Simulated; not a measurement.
# O9Cr2Ce4, r2SCAN: a self-consistent calculation at fixed positions

Program: an electronic-structure code (development build), plane waves with its own PAW datasets. The system is an isolated atom, molecule or cluster in a periodic box.

## Input

Lengths are in Å, energies in eV and positions fractional. Keys for the starting density, mixing and convergence are left out.

```yaml
crystal:
  lattice:
    - [15.290555, 0.0, 0.0]
    - [0.0, 15.290555, 0.0]
    - [0.0, 0.0, 15.290555]
  atoms:
    - { symbol: O, position: [0.37901179, 0.5, 0.37901179] }
    - { symbol: O, position: [0.37901179, 0.37901179, 0.5] }
    - { symbol: Cr, position: [0.37901179, 0.5, 0.5] }
    - { symbol: O, position: [0.37901179, 0.5, 0.62098821] }
    - { symbol: O, position: [0.37901179, 0.62098821, 0.5] }
    - { symbol: O, position: [0.62098821, 0.5, 0.37901179] }
    - { symbol: O, position: [0.5, 0.5, 0.5] }
    - { symbol: O, position: [0.62098821, 0.37901179, 0.5] }
    - { symbol: Cr, position: [0.62098821, 0.5, 0.5] }
    - { symbol: Ce, position: [0.5, 0.37901179, 0.37901179] }
    - { symbol: O, position: [0.62098821, 0.5, 0.62098821] }
    - { symbol: Ce, position: [0.5, 0.37901179, 0.62098821] }
    - { symbol: O, position: [0.62098821, 0.62098821, 0.5] }
    - { symbol: Ce, position: [0.5, 0.62098821, 0.37901179] }
    - { symbol: Ce, position: [0.5, 0.62098821, 0.62098821] }
kpoints:
  mp_grid: { grid: [1, 1, 1], shift: [0.0, 0.0, 0.0] }
magnetization:
  spin_polarized: false
scf:
  occupations: { method: fermi_dirac }
  lower_state_search: standard
hamiltonian:
  pseudopotentials: { kind: paw }
  xc: r2scan
basis:
  ecutwfc: 500
```

## Result

- Free energy: -38241.0682 eV per cell, -2549.4045 eV per atom (its zero depends on the PAW datasets)
- Energy extrapolated to zero smearing: -38240.2967 eV per cell
- Valence electrons: 130
- k-points at the start of the run: 1
- Spin: not polarised

Electrons near each atom are the smooth valence density's integral over a sphere (radii in Å: O 0.95, Cr 1.40, Ce 1.40). The spheres may overlap, only waves up to 11 Å⁻¹ are summed, and the values aren't ionic charges.

| Atom | Electrons |
|---|---|
| O 1 | 5.62 |
| O 2 | 5.62 |
| Cr 3 | 14.97 |
| O 4 | 5.62 |
| O 5 | 5.62 |
| O 6 | 5.62 |
| O 7 | 5.83 |
| O 8 | 5.62 |
| Cr 9 | 14.97 |
| Ce 10 | 9.25 |
| O 11 | 5.62 |
| Ce 12 | 9.25 |
| O 13 | 5.62 |
| Ce 14 | 9.25 |
| Ce 15 | 9.25 |

Long-wave Fourier components of the smooth valence density, as its integral over the cell times exp(-iG·r), in electrons:

| h k l | d, Å | Re | Im |
|---|---|---|---|
| 0 0 1 | 15.291 | -108 | 0.00 |
| 0 1 0 | 15.291 | -108 | 0.00 |
| 1 0 0 | 15.291 | -106 | 0.00 |
| 0 1 1 | 10.812 | 90.6 | 0.00 |
| 0 1 -1 | 10.812 | 90.6 | 0.00 |
| 1 0 1 | 10.812 | 86.7 | 0.00 |
| 1 0 -1 | 10.812 | 86.7 | 0.00 |
| 1 1 0 | 10.812 | 86.7 | 0.00 |
| 1 -1 0 | 10.812 | 86.7 | 0.00 |
| 1 1 1 | 8.828 | -71.8 | 0.00 |
| 1 1 -1 | 8.828 | -71.8 | 0.00 |
| 1 -1 1 | 8.828 | -71.8 | 0.00 |
| 1 -1 -1 | 8.828 | -71.8 | 0.00 |
| 0 0 2 | 7.645 | 59.1 | 0.00 |

This state isn't known to be the ground state.
